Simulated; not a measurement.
# Pt4Sb4, a composed functional: a self-consistent calculation at fixed positions

Program: an electronic-structure code (development build), plane waves with its own PAW datasets. The cell is disordered. It was generated, and needn't be a real material.

## Input

Lengths are in Å, energies in eV and positions fractional. Keys for the starting density, mixing and convergence are left out.

```yaml
crystal:
  lattice:
    - [6.310141, -0.106222, 0.310691]
    - [-0.467755, 4.80614, 2.33101]
    - [1.72319, -3.929065, 4.140617]
  atoms:
    - { symbol: Pt, position: [0.497632, 0.886896, 0.952455] }
    - { symbol: Pt, position: [0.72105, 0.088207, 0.461045] }
    - { symbol: Pt, position: [0.50629, 0.611842, 0.45312] }
    - { symbol: Pt, position: [0.411103, 0.362591, 0.899026] }
    - { symbol: Sb, position: [0.13362, 0.740828, 0.330618] }
    - { symbol: Sb, position: [0.116293, 0.31603, 0.545259] }
    - { symbol: Sb, position: [0.982423, 0.172284, 0.014709] }
    - { symbol: Sb, position: [0.85389, 0.659233, 0.016634] }
kpoints:
  mp_grid: { grid: [3, 4, 4], shift: [0.5, 0.5, 0.5] }
magnetization:
  spin_polarized: false
scf:
  occupations: { method: fermi_dirac }
  lower_state_search: "off"
hamiltonian:
  pseudopotentials: { kind: paw }
  xc:
    exchange: { pbe: { weight: 1.0, kappa: 0.892, mu: 0.2508 } }
    correlation: { pbe: { weight: 1.0, beta: 0.0735 } }
basis:
  ecutwfc: 420
```

## Result

- Free energy: -76322.5811 eV per cell, -9540.3226 eV per atom (its zero depends on the PAW datasets)
- Energy extrapolated to zero smearing: -76322.4940 eV per cell
- Valence electrons: 132
- k-points at the start of the run: 24
- Spin: not polarised

Electrons near each atom are the smooth valence density's integral over a sphere (radii in Å: Pt 1.40, Sb 1.40). The spheres may overlap, only waves up to 11 Å⁻¹ are summed, and the values aren't ionic charges.

| Atom | Electrons |
|---|---|
| Pt 1 | 16.78 |
| Pt 2 | 16.87 |
| Pt 3 | 16.79 |
| Pt 4 | 16.86 |
| Sb 5 | 13.09 |
| Sb 6 | 13.10 |
| Sb 7 | 13.14 |
| Sb 8 | 13.20 |

Long-wave Fourier components of the smooth valence density, as its integral over the cell times exp(-iG·r), in electrons:

| h k l | d, Å | Re | Im |
|---|---|---|---|
| 1 0 0 | 5.954 | -9.21 | 1.05 |
| 0 0 1 | 5.352 | 4.15 | -4.31 |
| 0 1 0 | 5.089 | -3.48 | 0.69 |
| 1 0 1 | 4.841 | 3.10 | -11.6 |
| 0 1 -1 | 4.424 | -11.9 | 5.23 |
| 1 -1 1 | 4.062 | 3.35 | -8.07 |
| 1 1 0 | 3.921 | -0.16 | 2.93 |
| 1 -1 0 | 3.818 | 6.42 | 25.5 |
| 1 0 -1 | 3.459 | -4.07 | 11.9 |
| 0 1 1 | 3.228 | 18.7 | 0.00 |
| 1 1 -1 | 3.195 | -20.2 | 5.18 |
| 1 1 1 | 3.132 | -15.7 | -19.8 |
| 2 0 1 | 3.059 | 8.43 | 42.2 |
| 2 0 0 | 2.977 | 22.4 | -1.55 |

This state isn't known to be the ground state.
